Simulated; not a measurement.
# Ir2F6I2, PBE +U: a self-consistent calculation at fixed positions

Program: an electronic-structure code (development build), plane waves with its own PAW datasets. The cell is a known structure type with other elements put in, at an estimated volume. It was generated, and needn't be a real material.

## Input

Lengths are in Å, energies in eV and positions fractional. Keys for the starting density, mixing and convergence are left out.

```yaml
crystal:
  lattice:
    - [-3.128654, 3.128654, 4.16824514]
    - [3.128654, -3.128654, 4.16824514]
    - [3.128654, 3.128654, -4.16824514]
  atoms:
    - { symbol: Ir, position: [0.5, 0.0, 0.5], spin: 1.0 }
    - { symbol: Ir, position: [0.0, 0.5, 0.5], spin: 1.0 }
    - { symbol: F, position: [0.75, 0.25, 0.5] }
    - { symbol: F, position: [0.25, 0.75, 0.5] }
    - { symbol: I, position: [0.25, 0.25, 0.0] }
    - { symbol: I, position: [0.75, 0.75, 0.0] }
    - { symbol: F, position: [0.73, 0.23, 0.96] }
    - { symbol: F, position: [0.23, 0.27, 0.5] }
    - { symbol: F, position: [0.27, 0.77, 0.04] }
    - { symbol: F, position: [0.77, 0.73, 0.5] }
kpoints:
  mp_grid: { grid: [4, 4, 4], shift: [0.0, 0.0, 0.0] }
magnetization:
  spin_polarized: true
scf:
  occupations: { method: cold, width: 0.0672 }
hamiltonian:
  pseudopotentials: { kind: paw }
  xc: pbe
  hubbard:
    projectors: all-electron-ortho-atomic
    sites:
      - { species: Ir, l: d, u_eff: 1.18 }
      - { species: F, l: p, u_eff: 0.0 }
    v: [{ species: [Ir, F], l: [d, p], v: 1.58, r_cut: 2.442 }]
basis:
  ecutwfc: 420
```

## Result

- Free energy: -43734.1176 eV per cell, -4373.4118 eV per atom (its zero depends on the PAW datasets)
- Energy extrapolated to zero smearing: -43734.1171 eV per cell
- Valence electrons: 110
- k-points at the start of the run: 36 (the crystal's symmetry wasn't imposed)
- Spin: collinear
- Total spin moment of the cell: about 6.0 μB

Electrons near each atom are the smooth valence density's integral over a sphere (radii in Å: Ir 1.40, F 0.96, I 1.40). The spheres may overlap, only waves up to 11 Å⁻¹ are summed, and the values aren't ionic charges. The spin moments are the program's own, from other spheres that don't overlap.

| Atom | Electrons | Spin moment, μB |
|---|---|---|
| Ir 1 | 15.58 | 1.06 |
| Ir 2 | 15.58 | 1.06 |
| F 3 | 6.67 | 0.14 |
| F 4 | 6.67 | 0.14 |
| I 5 | 14.93 | 0.75 |
| I 6 | 14.93 | 0.75 |
| F 7 | 6.64 | 0.16 |
| F 8 | 6.64 | 0.16 |
| F 9 | 6.64 | 0.16 |
| F 10 | 6.64 | 0.16 |

Long-wave Fourier components of the smooth valence density, as its integral over the cell times exp(-iG·r), in electrons:

| h k l | d, Å | Re | Im |
|---|---|---|---|
| 0 0 1 | 4.425 | -12.3 | 0.00 |
| 1 -1 0 | 4.425 | -12.3 | 0.00 |
| 1 1 -1 | 4.168 | 11.8 | 0.00 |
| 1 -1 1 | 3.129 | 30.6 | 0.00 |
| 1 -1 -1 | 3.129 | 30.6 | 0.00 |
| 0 2 -1 | 3.034 | -29.6 | 0.00 |
| 1 1 0 | 3.034 | -29.6 | 0.00 |
| 1 1 -2 | 3.034 | -29.6 | 0.00 |
| 2 0 -1 | 3.034 | -29.6 | 0.00 |
| 1 -2 0 | 2.653 | -4.85 | 0.00 |
| 0 1 1 | 2.653 | 4.85 | 0.00 |
| 0 1 -2 | 2.653 | -4.85 | 0.00 |
| 1 0 1 | 2.653 | -4.85 | 0.00 |
| 1 0 -2 | 2.653 | 4.85 | 0.00 |

This state isn't known to be the ground state.
